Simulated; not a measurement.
# Yb4Hg4Ru4, a composed functional: a self-consistent calculation at fixed positions

Program: an electronic-structure code (development build), plane waves with its own PAW datasets. The cell is a known structure type with other elements put in, then strained and with its atoms displaced. It was generated, and needn't be a real material.

## Input

Lengths are in Å, energies in eV and positions fractional. Keys for the starting density, mixing and convergence are left out.

```yaml
crystal:
  lattice:
    - [7.170084, 0.021869, -0.04294]
    - [0.012941, 4.283732, 0.012829]
    - [-0.051401, 0.025953, 8.712127]
  atoms:
    - { symbol: Yb, position: [0.036524, 0.304488, 0.65881] }
    - { symbol: Yb, position: [0.467457, 0.814579, 0.213787] }
    - { symbol: Yb, position: [0.573909, 0.246899, 0.808451] }
    - { symbol: Yb, position: [0.961488, 0.77814, 0.325621] }
    - { symbol: Hg, position: [0.171435, 0.229513, 0.056575] }
    - { symbol: Hg, position: [0.339698, 0.791148, 0.548545] }
    - { symbol: Hg, position: [0.647608, 0.26428, 0.421355] }
    - { symbol: Hg, position: [0.881366, 0.717216, 0.932926] }
    - { symbol: Ru, position: [0.246727, 0.239096, 0.381823] }
    - { symbol: Ru, position: [0.274731, 0.738476, 0.822171] }
    - { symbol: Ru, position: [0.740121, 0.268096, 0.124302] }
    - { symbol: Ru, position: [0.729851, 0.722665, 0.620742] }
kpoints:
  mp_grid: { grid: [3, 4, 2], shift: [0.5, 0.0, 0.5] }
magnetization:
  spin_polarized: false
scf:
  occupations: { method: cold, width: 0.0347 }
  lower_state_search: "off"
hamiltonian:
  pseudopotentials: { kind: paw }
  xc: { exchange: { pbe: 0.24, rpbe: 0.76 }, correlation: pbe }
basis:
  ecutwfc: 420
```

## Result

- Free energy: -134048.9805 eV per cell, -11170.7484 eV per atom (its zero depends on the PAW datasets)
- Energy extrapolated to zero smearing: -134048.9831 eV per cell
- Valence electrons: 240
- k-points at the start of the run: 12
- Spin: not polarised

Electrons near each atom are the smooth valence density's integral over a sphere (radii in Å: Yb 1.40, Hg 1.40, Ru 1.40). The spheres may overlap, only waves up to 11 Å⁻¹ are summed, and the values aren't ionic charges.

| Atom | Electrons |
|---|---|
| Yb 1 | 22.08 |
| Yb 2 | 22.08 |
| Yb 3 | 22.05 |
| Yb 4 | 22.02 |
| Hg 5 | 18.57 |
| Hg 6 | 18.93 |
| Hg 7 | 18.77 |
| Hg 8 | 18.63 |
| Ru 9 | 15.19 |
| Ru 10 | 15.04 |
| Ru 11 | 15.00 |
| Ru 12 | 15.06 |

Long-wave Fourier components of the smooth valence density, as its integral over the cell times exp(-iG·r), in electrons:

| h k l | d, Å | Re | Im |
|---|---|---|---|
| 0 0 1 | 8.711 | -13.8 | -1.05 |
| 1 0 0 | 7.170 | -1.76 | 1.20 |
| 1 0 -1 | 5.569 | 5.15 | 1.58 |
| 1 0 1 | 5.504 | 4.28 | 8.25 |
| 0 0 2 | 4.356 | -13.4 | 5.53 |
| 0 1 0 | 4.284 | 2.77 | -1.58 |
| 0 1 1 | 3.853 | 7.89 | -22.8 |
| 0 1 -1 | 3.835 | -8.32 | 11.1 |
| 1 0 -2 | 3.743 | 16.7 | -0.43 |
| 1 0 2 | 3.703 | 8.93 | -6.92 |
| 1 1 0 | 3.687 | -7.84 | -7.52 |
| 1 -1 0 | 3.667 | -16.6 | -12.9 |
| 2 0 0 | 3.585 | -1.10 | -6.66 |
| 1 1 -1 | 3.397 | -3.36 | 4.77 |

This state isn't known to be the ground state.
